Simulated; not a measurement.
# Rh2YSi2, PBE: a self-consistent calculation at fixed positions

Program: an electronic-structure code (development build), plane waves with its own PAW datasets. The cell is a crystal's, with a point defect. It was generated, and needn't be a real material.

## Input

Lengths are in Å, energies in eV and positions fractional. Keys for the starting density, mixing and convergence are left out.

```yaml
crystal:
  lattice:
    - [-0.024501, 4.076716, -0.021159]
    - [4.12834, -0.024501, 0.004313]
    - [2.046613, 2.052142, -5.00022]
  atoms:
    - { symbol: Rh, position: [0.757648, 0.244337, 0.50102] }
    - { symbol: "Y", position: [0.244824, 0.766943, 0.49124] }
    - { symbol: Rh, position: [0.989389, 0.991883, 0.996431] }
    - { symbol: Si, position: [0.359543, 0.362544, 0.266501] }
    - { symbol: Si, position: [0.630558, 0.628128, 0.747693] }
kpoints:
  mp_grid: { grid: [5, 5, 4], shift: [0.5, 0.0, 0.0] }
magnetization:
  spin_polarized: false
scf:
  occupations: { method: fermi_dirac }
  lower_state_search: "off"
hamiltonian:
  pseudopotentials: { kind: paw }
  xc: pbe
basis:
  ecutwfc: 420
```

## Result

- Free energy: -17922.8674 eV per cell, -3584.5735 eV per atom (its zero depends on the PAW datasets)
- Energy extrapolated to zero smearing: -17922.7841 eV per cell
- Valence electrons: 53
- k-points at the start of the run: 51
- Spin: not polarised

Electrons near each atom are the smooth valence density's integral over a sphere (radii in Å: Rh 1.40, Y 1.40, Si 1.40). The spheres may overlap, only waves up to 11 Å⁻¹ are summed, and the values aren't ionic charges.

| Atom | Electrons |
|---|---|
| Rh 1 | 16.63 |
| Y 2 | 9.71 |
| Rh 3 | 15.82 |
| Si 4 | 3.92 |
| Si 5 | 3.74 |

Long-wave Fourier components of the smooth valence density, as its integral over the cell times exp(-iG·r), in electrons:

| h k l | d, Å | Re | Im |
|---|---|---|---|
| 0 0 1 | 4.992 | -8.48 | -0.03 |
| 0 1 0 | 3.817 | 11.4 | -5.32 |
| 0 1 1 | 3.812 | 9.33 | 6.83 |
| 1 0 1 | 3.788 | 8.70 | -4.68 |
| 1 0 0 | 3.760 | 11.0 | 6.59 |
| 1 -1 0 | 2.918 | -3.10 | 0.34 |
| 1 1 1 | 2.883 | -3.28 | 1.79 |
| 0 1 -1 | 2.593 | 9.28 | 5.29 |
| 1 0 2 | 2.591 | 11.5 | 5.89 |
| 0 1 2 | 2.588 | 10.5 | -4.04 |
| 1 0 -1 | 2.565 | 9.90 | -4.37 |
| 1 -1 1 | 2.529 | 22.1 | 0.33 |
| 1 -1 -1 | 2.510 | 21.9 | -0.42 |
| 1 1 2 | 2.503 | 21.9 | 1.37 |

This state isn't known to be the ground state.
